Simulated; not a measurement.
# I2Mn2, a composed functional: a self-consistent calculation at fixed positions

Program: an electronic-structure code (development build), plane waves with its own PAW datasets. The cell is a known structure type with other elements put in, at an estimated volume. It was generated, and needn't be a real material.

## Input

Lengths are in Å, energies in eV and positions fractional. Keys for the starting density, mixing and convergence are left out.

```yaml
crystal:
  lattice:
    - [4.32252057, 0.0, 0.0]
    - [-2.16126029, 3.7434134, 0.0]
    - [0.0, 0.0, 7.11059712]
  atoms:
    - { symbol: I, position: [0.3333, 0.6667, 0.0] }
    - { symbol: I, position: [0.6666, 0.3333, 0.5] }
    - { symbol: Mn, position: [0.3333, 0.6667, 0.375], spin: 4.5 }
    - { symbol: Mn, position: [0.6666, 0.3333, 0.875], spin: 4.5 }
kpoints:
  mp_grid: { grid: [3, 3, 2], shift: [0, 0, 0] }
magnetization:
  spin_polarized: true
scf:
  occupations: { method: methfessel_paxton, width: 0.0151 }
hamiltonian:
  pseudopotentials: { kind: paw }
  xc:
    exchange: pbe
    correlation: pbe
    exx: { coeff: 0.355, omega: 0.194 }
basis:
  ecutwfc: 420
```

## Result

The hybrid ran on the mesh above. Its free energy and density were then corrected to a 5×5×3 mesh, by adding the change that a PBE run showed between the two meshes.

- Free energy: -22834.4748 eV per cell, -5708.6187 eV per atom (its zero depends on the PAW datasets)
- Valence electrons: 64
- k-points at the start of the run: 8
- Spin: collinear
- Total spin moment of the cell: about 8.0 μB

Electrons near each atom are the smooth valence density's integral over a sphere (radii in Å: I 1.40, Mn 1.40). The spheres may overlap, only waves up to 11 Å⁻¹ are summed, and the values aren't ionic charges. The spin moments are the program's own, from other spheres that don't overlap.

| Atom | Electrons | Spin moment, μB |
|---|---|---|
| I 1 | 15.26 | 0.01 |
| I 2 | 15.26 | 0.01 |
| Mn 3 | 14.08 | 4.19 |
| Mn 4 | 14.08 | 4.19 |

Long-wave Fourier components of the smooth valence density, as its integral over the cell times exp(-iG·r), in electrons:

| h k l | d, Å | Re | Im |
|---|---|---|---|
| 0 1 0 | 3.743 | -23.3 | 0.00 |
| 1 -1 0 | 3.743 | -23.4 | -0.01 |
| 1 0 0 | 3.743 | -23.4 | -0.01 |
| 0 0 2 | 3.555 | 22.9 | 22.6 |
| 0 1 1 | 3.312 | 13.4 | 5.53 |
| 0 1 -1 | 3.312 | -13.4 | 5.53 |
| 1 0 1 | 3.312 | -13.4 | -5.53 |
| 1 0 -1 | 3.312 | 13.4 | -5.53 |
| 1 -1 1 | 3.312 | 13.4 | 5.53 |
| 1 -1 -1 | 3.312 | -13.4 | 5.53 |
| 0 1 2 | 2.578 | -8.82 | -9.36 |
| 0 1 -2 | 2.578 | -8.82 | 9.36 |
| 1 -1 2 | 2.578 | -8.82 | -9.36 |
| 1 -1 -2 | 2.578 | -8.83 | 9.35 |

This state isn't known to be the ground state.
